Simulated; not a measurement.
# Ge6Au10, a composed functional: a self-consistent calculation at fixed positions

Program: an electronic-structure code (development build), plane waves with its own PAW datasets. The cell is a known structure type with other elements put in, then strained and with its atoms displaced. It was generated, and needn't be a real material.

## Input

Lengths are in Å, energies in eV and positions fractional. Keys for the starting density, mixing and convergence are left out.

```yaml
crystal:
  lattice:
    - [3.956032, 6.921592, -0.054352]
    - [-4.024754, 6.961269, -0.007073]
    - [-0.036382, -0.02729, 6.129811]
  atoms:
    - { symbol: Ge, position: [0.574944, 0.435409, 0.255228] }
    - { symbol: Ge, position: [0.591628, 0.996534, 0.716927] }
    - { symbol: Ge, position: [0.050052, 0.617465, 0.283389] }
    - { symbol: Ge, position: [0.413159, 0.573772, 0.767123] }
    - { symbol: Ge, position: [0.375148, 0.988267, 0.26318] }
    - { symbol: Ge, position: [0.948002, 0.420143, 0.770883] }
    - { symbol: Au, position: [0.417208, 0.281506, 0.963555] }
    - { symbol: Au, position: [0.739494, 0.6391, 0.509232] }
    - { symbol: Au, position: [0.676215, 0.637386, 0.060058] }
    - { symbol: Au, position: [0.348503, 0.360246, 0.455598] }
    - { symbol: Au, position: [0.240492, 0.761943, 0.260642] }
    - { symbol: Au, position: [0.28343, 0.976031, 0.763609] }
    - { symbol: Au, position: [0.02806, 0.219756, 0.249344] }
    - { symbol: Au, position: [0.741744, 0.268767, 0.773849] }
    - { symbol: Au, position: [0.737978, 0.015062, 0.23354] }
    - { symbol: Au, position: [0.012986, 0.734576, 0.709939] }
kpoints:
  mp_grid: { grid: [3, 3, 3], shift: [0.5, 0.5, 0.5] }
magnetization:
  spin_polarized: false
scf:
  occupations: { method: fermi_dirac }
  lower_state_search: "off"
hamiltonian:
  pseudopotentials: { kind: paw }
  xc: { exchange: rpbe, correlation: pbe }
basis:
  ecutwfc: 420
```

## Result

- Free energy: -157433.9346 eV per cell, -9839.6209 eV per atom (its zero depends on the PAW datasets)
- Energy extrapolated to zero smearing: -157433.8290 eV per cell
- Valence electrons: 274
- k-points at the start of the run: 14
- Spin: not polarised

Electrons near each atom are the smooth valence density's integral over a sphere (radii in Å: Ge 1.40, Au 1.40). The spheres may overlap, only waves up to 11 Å⁻¹ are summed, and the values aren't ionic charges.

| Atom | Electrons |
|---|---|
| Ge 1 | 12.92 |
| Ge 2 | 12.76 |
| Ge 3 | 12.98 |
| Ge 4 | 12.77 |
| Ge 5 | 12.80 |
| Ge 6 | 12.95 |
| Au 7 | 17.88 |
| Au 8 | 17.91 |
| Au 9 | 17.85 |
| Au 10 | 17.90 |
| Au 11 | 17.93 |
| Au 12 | 17.71 |
| Au 13 | 17.73 |
| Au 14 | 17.85 |
| Au 15 | 17.63 |
| Au 16 | 17.69 |

Long-wave Fourier components of the smooth valence density, as its integral over the cell times exp(-iG·r), in electrons:

| h k l | d, Å | Re | Im |
|---|---|---|---|
| 0 1 0 | 6.949 | -19.9 | 1.74 |
| 1 1 0 | 6.941 | -4.04 | 2.77 |
| 1 0 0 | 6.889 | -22.1 | 3.13 |
| 0 0 1 | 6.129 | -4.14 | -6.77 |
| 1 1 -1 | 4.615 | 10.2 | -5.39 |
| 1 0 -1 | 4.613 | -3.38 | 8.65 |
| 0 1 1 | 4.610 | 10.7 | -16.8 |
| 0 1 -1 | 4.583 | 1.72 | -9.21 |
| 1 1 1 | 4.574 | 8.71 | -14.6 |
| 1 0 1 | 4.546 | -22.4 | 2.82 |
| 1 2 0 | 4.021 | -8.18 | -8.73 |
| 1 -1 0 | 3.990 | -9.58 | -28.6 |
| 2 1 0 | 3.986 | -1.01 | -19.1 |
| 0 2 0 | 3.474 | -3.65 | -9.25 |

This state isn't known to be the ground state.
